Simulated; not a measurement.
# Dy4Ga4Ag4, a composed functional: a self-consistent calculation at fixed positions

Program: an electronic-structure code (development build), plane waves with its own PAW datasets. The cell is a known structure type with other elements put in, at an estimated volume. It was generated, and needn't be a real material.

## Input

Lengths are in Å, energies in eV and positions fractional. Keys for the starting density, mixing and convergence are left out.

```yaml
crystal:
  lattice:
    - [7.46491916, 0.0, 0.0]
    - [0.0, 4.44524851, 0.0]
    - [0.0, 0.0, 8.12831688]
  atoms:
    - { symbol: Dy, position: [0.0173, 0.25, 0.6967] }
    - { symbol: Dy, position: [0.4827, 0.75, 0.1967] }
    - { symbol: Dy, position: [0.5173, 0.25, 0.8033] }
    - { symbol: Dy, position: [0.9827, 0.75, 0.3033] }
    - { symbol: Ga, position: [0.2592, 0.25, 0.3887] }
    - { symbol: Ga, position: [0.2408, 0.75, 0.8887] }
    - { symbol: Ga, position: [0.7592, 0.25, 0.1113] }
    - { symbol: Ga, position: [0.7408, 0.75, 0.6113] }
    - { symbol: Ag, position: [0.144, 0.25, 0.0661] }
    - { symbol: Ag, position: [0.356, 0.75, 0.5661] }
    - { symbol: Ag, position: [0.644, 0.25, 0.4339] }
    - { symbol: Ag, position: [0.856, 0.75, 0.9339] }
kpoints:
  mp_grid: { grid: [3, 4, 3], shift: [0.5, 0.0, 0.0] }
magnetization:
  spin_polarized: false
scf:
  occupations: { method: fermi_dirac }
  lower_state_search: "off"
hamiltonian:
  pseudopotentials: { kind: paw }
  xc: { exchange: { slater: 0.82, pbe: 0.18 }, correlation: lyp }
basis:
  ecutwfc: 420
```

## Result

- Free energy: -85934.2594 eV per cell, -7161.1883 eV per atom (its zero depends on the PAW datasets)
- Energy extrapolated to zero smearing: -85932.6611 eV per cell
- Valence electrons: 208
- k-points at the start of the run: 12
- Spin: not polarised

Electrons near each atom are the smooth valence density's integral over a sphere (radii in Å: Dy 1.40, Ga 1.40, Ag 1.40). The spheres may overlap, only waves up to 11 Å⁻¹ are summed, and the values aren't ionic charges.

| Atom | Electrons |
|---|---|
| Dy 1 | 17.87 |
| Dy 2 | 17.87 |
| Dy 3 | 17.87 |
| Dy 4 | 17.87 |
| Ga 5 | 12.04 |
| Ga 6 | 12.04 |
| Ga 7 | 12.04 |
| Ga 8 | 12.04 |
| Ag 9 | 18.08 |
| Ag 10 | 18.08 |
| Ag 11 | 18.08 |
| Ag 12 | 18.08 |

Long-wave Fourier components of the smooth valence density, as the integral over the cell of the density times exp(-iG·r), in electrons:

| h k l | d, Å | Re | Im |
|---|---|---|---|
| 1 0 1 | 5.498 | 17.5 | 0.00 |
| 1 0 -1 | 5.498 | 17.5 | 0.00 |
| 0 0 2 | 4.064 | 0.39 | 0.00 |
| 0 1 1 | 3.900 | 5.47 | 0.00 |
| 0 1 -1 | 3.900 | -5.47 | 0.00 |
| 2 0 0 | 3.732 | 2.64 | 0.00 |
| 1 0 2 | 3.569 | 2.61 | 0.00 |
| 1 0 -2 | 3.569 | -2.61 | 0.00 |
| 1 1 1 | 3.457 | -8.02 | 0.00 |
| 1 1 -1 | 3.457 | -8.02 | 0.00 |
| 1 -1 1 | 3.457 | 8.02 | 0.00 |
| 1 -1 -1 | 3.457 | 8.02 | 0.00 |
| 2 0 1 | 3.392 | -7.44 | 0.00 |
| 2 0 -1 | 3.392 | 7.44 | 0.00 |

This state isn't known to be the ground state. Spin polarisation was switched off, and a magnetic state may lie much lower.
